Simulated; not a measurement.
# WAs2, HSE06: a self-consistent calculation at fixed positions

Program: an electronic-structure code (development build), plane waves with its own PAW datasets. The cell is a known structure type with other elements put in, at an estimated volume. It was generated, and needn't be a real material.

## Input

Lengths are in Å, energies in eV and positions fractional. Keys for the starting density, mixing and convergence are left out.

```yaml
crystal:
  lattice:
    - [1.798698, 3.115432, 0.0]
    - [-1.798698, 3.115432, 0.0]
    - [0.0, -2.076955, 6.804767]
  atoms:
    - { symbol: W, position: [0.0, 0.0, 0.0] }
    - { symbol: As, position: [0.177, 0.177, 0.531] }
    - { symbol: As, position: [0.823, 0.823, 0.469] }
kpoints:
  mp_grid: { grid: [4, 4, 2], shift: [0, 0, 0] }
magnetization:
  spin_polarized: false
scf:
  occupations: { method: fermi_dirac }
hamiltonian:
  pseudopotentials: { kind: paw }
  xc: hse06
basis:
  ecutwfc: 420
```

## Result

The hybrid ran on the mesh above. Its free energy and density were then corrected to a 6×6×3 mesh, by adding the change that a PBE run showed between the two meshes.

- Free energy: -20089.5157 eV per cell, -6696.5052 eV per atom (its zero depends on the PAW datasets)
- Valence electrons: 44
- k-points at the start of the run: 14
- Spin: not polarised

Electrons near each atom are the smooth valence density's integral over a sphere (radii in Å: W 1.40, As 1.40). The spheres may overlap, only waves up to 11 Å⁻¹ are summed, and the values aren't ionic charges.

| Atom | Electrons |
|---|---|
| W 1 | 11.61 |
| As 2 | 14.89 |
| As 3 | 14.89 |

Long-wave Fourier components of the smooth valence density, as the integral over the cell of the density times exp(-iG·r), in electrons:

| h k l | d, Å | Re | Im |
|---|---|---|---|
| 0 0 1 | 6.805 | -14.6 | 0.00 |
| 0 0 2 | 3.402 | 28.1 | 0.00 |
| 1 0 0 | 3.080 | 16.3 | 0.00 |
| 1 1 -1 | 3.080 | 16.3 | 0.00 |
| 0 1 0 | 3.080 | 16.3 | 0.00 |
| 1 0 -1 | 2.980 | -5.13 | 0.00 |
| 1 1 0 | 2.980 | -5.12 | 0.00 |
| 0 1 -1 | 2.980 | -5.13 | 0.00 |
| 1 0 1 | 2.659 | 1.29 | 0.00 |
| 1 1 -2 | 2.659 | 1.30 | 0.00 |
| 0 1 1 | 2.659 | 1.29 | 0.00 |
| 0 1 -2 | 2.477 | 18.7 | 0.00 |
| 1 0 -2 | 2.477 | 18.7 | 0.00 |
| 1 1 1 | 2.477 | 18.7 | 0.00 |

This state isn't known to be the ground state.
